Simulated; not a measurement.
# MgO, a composed functional: a self-consistent calculation at fixed positions

Program: an electronic-structure code (development build), plane waves with its own PAW datasets. The cell is strained, with displaced atoms. It was generated, and needn't be a real material.

## Input

Lengths are in Å, energies in eV and positions fractional. Keys for the starting density, mixing and convergence are left out.

```yaml
crystal:
  lattice:
    - [-0.001432, 2.181704, 2.231191]
    - [2.042803, 0.049698, 2.180061]
    - [2.061728, 2.149499, 0.030772]
  atoms:
    - { symbol: Mg, position: [0.994757, 0.067035, 0.947157] }
    - { symbol: O, position: [0.498322, 0.527442, 0.483226] }
kpoints:
  mp_grid: { grid: [7, 7, 7], shift: [0.0, 0.5, 0.0] }
magnetization:
  spin_polarized: false
scf:
  occupations: { method: fermi_dirac }
  lower_state_search: "off"
hamiltonian:
  pseudopotentials: { kind: paw }
  xc: { exchange: r2scan, correlation: pbesol }
basis:
  ecutwfc: 500
```

## Result

- Free energy: -2501.7065 eV per cell, -1250.8533 eV per atom (its zero depends on the PAW datasets)
- Energy extrapolated to zero smearing: -2501.7065 eV per cell
- Valence electrons: 16
- k-points at the start of the run: 172
- Spin: not polarised

Electrons near each atom are the smooth valence density's integral over a sphere (radii in Å: Mg 1.40, O 0.95). The spheres may overlap, only waves up to 11 Å⁻¹ are summed, and the values aren't ionic charges.

| Atom | Electrons |
|---|---|
| Mg 1 | 9.64 |
| O 2 | 5.84 |

Long-wave Fourier components of the smooth valence density, as its integral over the cell times exp(-iG·r), in electrons:

| h k l | d, Å | Re | Im |
|---|---|---|---|
| 1 0 0 | 2.485 | 2.52 | 0.17 |
| 1 1 1 | 2.483 | 2.52 | -0.14 |
| 0 0 1 | 2.439 | 2.22 | 1.71 |
| 0 1 0 | 2.410 | 2.06 | -1.98 |
| 1 1 0 | 2.189 | 9.09 | -2.87 |
| 1 0 1 | 2.140 | 8.98 | 2.54 |
| 0 1 1 | 2.053 | 9.03 | -0.74 |
| 2 1 1 | 1.560 | 6.70 | -0.20 |
| 1 0 -1 | 1.505 | 6.16 | -1.52 |
| 0 1 -1 | 1.502 | 5.06 | -3.63 |
| 1 2 1 | 1.490 | 5.73 | -2.49 |
| 1 1 2 | 1.488 | 6.09 | 1.32 |
| 1 -1 0 | 1.475 | 5.71 | 2.28 |
| 2 1 0 | 1.326 | 2.48 | -1.19 |

This state isn't known to be the ground state.
